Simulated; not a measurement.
# Hg2Hf4, PBE: a self-consistent calculation at fixed positions

Program: an electronic-structure code (development build), plane waves with its own PAW datasets. The cell is a known structure type with other elements put in, at an estimated volume. It was generated, and needn't be a real material.

## Input

Lengths are in Å, energies in eV and positions fractional. Keys for the starting density, mixing and convergence are left out.

```yaml
crystal:
  lattice:
    - [0.0, 4.094901, 4.094901]
    - [4.094901, 0.0, 4.094901]
    - [4.094901, 4.094901, 0.0]
  atoms:
    - { symbol: Hg, position: [0.0, 0.0, 0.0] }
    - { symbol: Hg, position: [0.25, 0.25, 0.25] }
    - { symbol: Hf, position: [0.625, 0.625, 0.625] }
    - { symbol: Hf, position: [0.125, 0.625, 0.625] }
    - { symbol: Hf, position: [0.625, 0.625, 0.125] }
    - { symbol: Hf, position: [0.625, 0.125, 0.625] }
kpoints:
  mp_grid: { grid: [4, 4, 4], shift: [0.0, 0.0, 0.0] }
magnetization:
  spin_polarized: false
scf:
  occupations: { method: fermi_dirac }
  lower_state_search: "off"
hamiltonian:
  pseudopotentials: { kind: paw }
  xc: pbe
basis:
  ecutwfc: 420
```

## Result

- Free energy: -90509.9692 eV per cell, -15084.9949 eV per atom (its zero depends on the PAW datasets)
- Energy extrapolated to zero smearing: -90509.8611 eV per cell
- Valence electrons: 144
- k-points at the start of the run: 8
- Spin: not polarised

Electrons near each atom are the smooth valence density's integral over a sphere (radii in Å: Hg 1.40, Hf 1.40). The spheres may overlap, only waves up to 11 Å⁻¹ are summed, and the values aren't ionic charges.

| Atom | Electrons |
|---|---|
| Hg 1 | 18.53 |
| Hg 2 | 18.53 |
| Hf 3 | 24.16 |
| Hf 4 | 24.16 |
| Hf 5 | 24.16 |
| Hf 6 | 24.16 |

Long-wave Fourier components of the smooth valence density, as its integral over the cell times exp(-iG·r), in electrons:

| h k l | d, Å | Re | Im |
|---|---|---|---|
| 0 0 1 | 4.728 | -14.4 | 14.4 |
| 0 1 0 | 4.728 | -14.4 | 14.4 |
| 1 0 0 | 4.728 | -14.4 | 14.4 |
| 1 1 1 | 4.728 | -14.4 | -14.4 |
| 0 1 -1 | 2.896 | 24.5 | 0.00 |
| 1 0 -1 | 2.896 | 24.5 | 0.00 |
| 1 1 2 | 2.896 | 24.5 | 0.00 |
| 1 2 1 | 2.896 | 24.5 | 0.00 |
| 1 -1 0 | 2.896 | 24.5 | 0.00 |
| 2 1 1 | 2.896 | 24.5 | 0.00 |
| 0 1 2 | 2.469 | 31.4 | 31.4 |
| 0 2 1 | 2.469 | 31.4 | 31.4 |
| 1 0 2 | 2.469 | 31.4 | 31.4 |
| 1 1 -1 | 2.469 | 31.4 | -31.4 |

This state isn't known to be the ground state.
